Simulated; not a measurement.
# BeF4, r2SCAN: a self-consistent calculation at fixed positions

Program: an electronic-structure code (development build), plane waves with its own PAW datasets. The system is an isolated atom, molecule or cluster in a periodic box.

## Input

Lengths are in Å, energies in eV and positions fractional. Keys for the starting density, mixing and convergence are left out.

```yaml
crystal:
  lattice:
    - [11.499703, 0.0, 0.0]
    - [0.0, 11.499703, 0.0]
    - [0.0, 0.0, 11.499703]
  atoms:
    - { symbol: Be, position: [0.5, 0.5, 0.5] }
    - { symbol: F, position: [0.571477418, 0.571477418, 0.571477418] }
    - { symbol: F, position: [0.571477418, 0.428522582, 0.428522582] }
    - { symbol: F, position: [0.428522582, 0.571477418, 0.428522582] }
    - { symbol: F, position: [0.428522582, 0.428522582, 0.571477418] }
kpoints:
  mp_grid: { grid: [1, 1, 1], shift: [0.0, 0.0, 0.0] }
magnetization:
  spin_polarized: false
scf:
  occupations: { method: fermi_dirac, width: 0.0267 }
  lower_state_search: "off"
hamiltonian:
  pseudopotentials: { kind: paw }
  xc: r2scan
basis:
  ecutwfc: 500
```

## Result

- Free energy: -3327.1551 eV per cell, -665.4310 eV per atom (its zero depends on the PAW datasets)
- Energy extrapolated to zero smearing: -3327.1042 eV per cell
- Valence electrons: 30
- k-points at the start of the run: 1
- Spin: not polarised

Electrons near each atom are the smooth valence density's integral over a sphere (radii in Å: Be 1.31, F 0.96). The spheres may overlap, only waves up to 11 Å⁻¹ are summed, and the values aren't ionic charges.

| Atom | Electrons |
|---|---|
| Be 1 | 8.89 |
| F 2 | 6.60 |
| F 3 | 6.60 |
| F 4 | 6.60 |
| F 5 | 6.60 |

Long-wave Fourier components of the smooth valence density, as its integral over the cell times exp(-iG·r), in electrons:

| h k l | d, Å | Re | Im |
|---|---|---|---|
| 0 0 1 | 11.500 | -26.6 | 0.00 |
| 0 1 0 | 11.500 | -26.6 | 0.00 |
| 1 0 0 | 11.500 | -26.6 | 0.00 |
| 0 1 1 | 8.132 | 23.5 | 0.00 |
| 0 1 -1 | 8.132 | 23.5 | 0.00 |
| 1 0 1 | 8.132 | 23.5 | 0.00 |
| 1 0 -1 | 8.132 | 23.5 | 0.00 |
| 1 1 0 | 8.132 | 23.5 | 0.00 |
| 1 -1 0 | 8.132 | 23.5 | 0.00 |
| 1 1 1 | 6.639 | -20.8 | -2.22 |
| 1 1 -1 | 6.639 | -20.8 | 2.22 |
| 1 -1 1 | 6.639 | -20.8 | 2.22 |
| 1 -1 -1 | 6.639 | -20.8 | -2.22 |
| 0 0 2 | 5.750 | 17.5 | 0.00 |

This state isn't known to be the ground state.
